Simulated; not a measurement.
# Mn2Se2, LDA: a self-consistent calculation at fixed positions

Program: an electronic-structure code (development build), plane waves with its own PAW datasets. The cell is a crystal's, with a point defect. It was generated, and needn't be a real material.

## Input

Lengths are in Å, energies in eV and positions fractional. Keys for the starting density, mixing and convergence are left out.

```yaml
crystal:
  lattice:
    - [-2.653878, 5.350556, 2.566967]
    - [2.628724, -0.038317, 2.618446]
    - [2.613528, 2.666663, -0.023121]
  atoms:
    - { symbol: Mn, position: [0.270647, 0.711358, 0.497909], spin: 4.5, spin_axis: [1.0, 0.0, 0.0] }
    - { symbol: Se, position: [0.704881, 0.195238, 0.55111] }
    - { symbol: Mn, position: [0.05362, 0.907555, 0.018218], spin: 4.5, spin_axis: [-0.5, 0.86602, 0.0] }
    - { symbol: Se, position: [0.504017, 0.494933, 0.96068] }
kpoints:
  mp_grid: { grid: [3, 6, 6], shift: [0.0, 0.5, 0.5] }
magnetization:
  noncollinear: true
  spin_orbit: false
scf:
  occupations: { method: fermi_dirac }
hamiltonian:
  pseudopotentials: { kind: paw }
  xc: lda
basis:
  ecutwfc: 420
```

## Result

- Free energy: -18445.2089 eV per cell, -4611.3022 eV per atom (its zero depends on the PAW datasets)
- Energy extrapolated to zero smearing: -18445.1377 eV per cell
- Valence electrons: 62
- k-points at the start of the run: 54
- Spin: spinor wavefunctions
- Total spin moment of the cell: about (-0.1, 0.1, 0.0) μB

Electrons near each atom are the smooth valence density's integral over a sphere (radii in Å: Mn 1.40, Se 1.40). The spheres may overlap, only waves up to 11 Å⁻¹ are summed, and the values aren't ionic charges. The spin moments are the program's own, under a smooth weight round each atom that overlaps its neighbours', so an atom can show some of a neighbour's spin and they needn't add up to the total.

| Atom | Electrons | Spin moment (x, y, z), μB |
|---|---|---|
| Mn 1 | 14.41 | 2.45, -1.63, 0.00 |
| Se 2 | 15.12 | 0.04, -0.03, 0.00 |
| Mn 3 | 14.10 | -2.61, 1.75, 0.00 |
| Se 4 | 15.30 | 0.03, -0.02, 0.00 |

Long-wave Fourier components of the smooth valence density, as its integral over the cell times exp(-iG·r), in electrons:

| h k l | d, Å | Re | Im |
|---|---|---|---|
| 1 0 0 | 6.081 | -7.29 | -3.78 |
| 1 0 1 | 3.226 | -0.54 | -7.78 |
| 0 1 0 | 3.183 | -1.09 | 5.33 |
| 0 1 1 | 3.160 | 1.18 | 2.59 |
| 1 -1 0 | 3.080 | -3.47 | -4.48 |
| 0 0 1 | 3.057 | 0.14 | 4.86 |
| 2 0 0 | 3.041 | -0.34 | -10.3 |
| 1 1 1 | 3.022 | 0.12 | -0.53 |
| 2 0 1 | 2.680 | 35.5 | -4.75 |
| 1 -1 -1 | 2.627 | 34.3 | -10.8 |
| 1 1 0 | 2.617 | 36.4 | 9.19 |
| 2 -1 0 | 2.453 | -0.23 | -9.07 |
| 1 0 -1 | 2.411 | 6.25 | 1.69 |
| 2 1 1 | 2.404 | 4.81 | -2.76 |

This state isn't known to be the ground state.
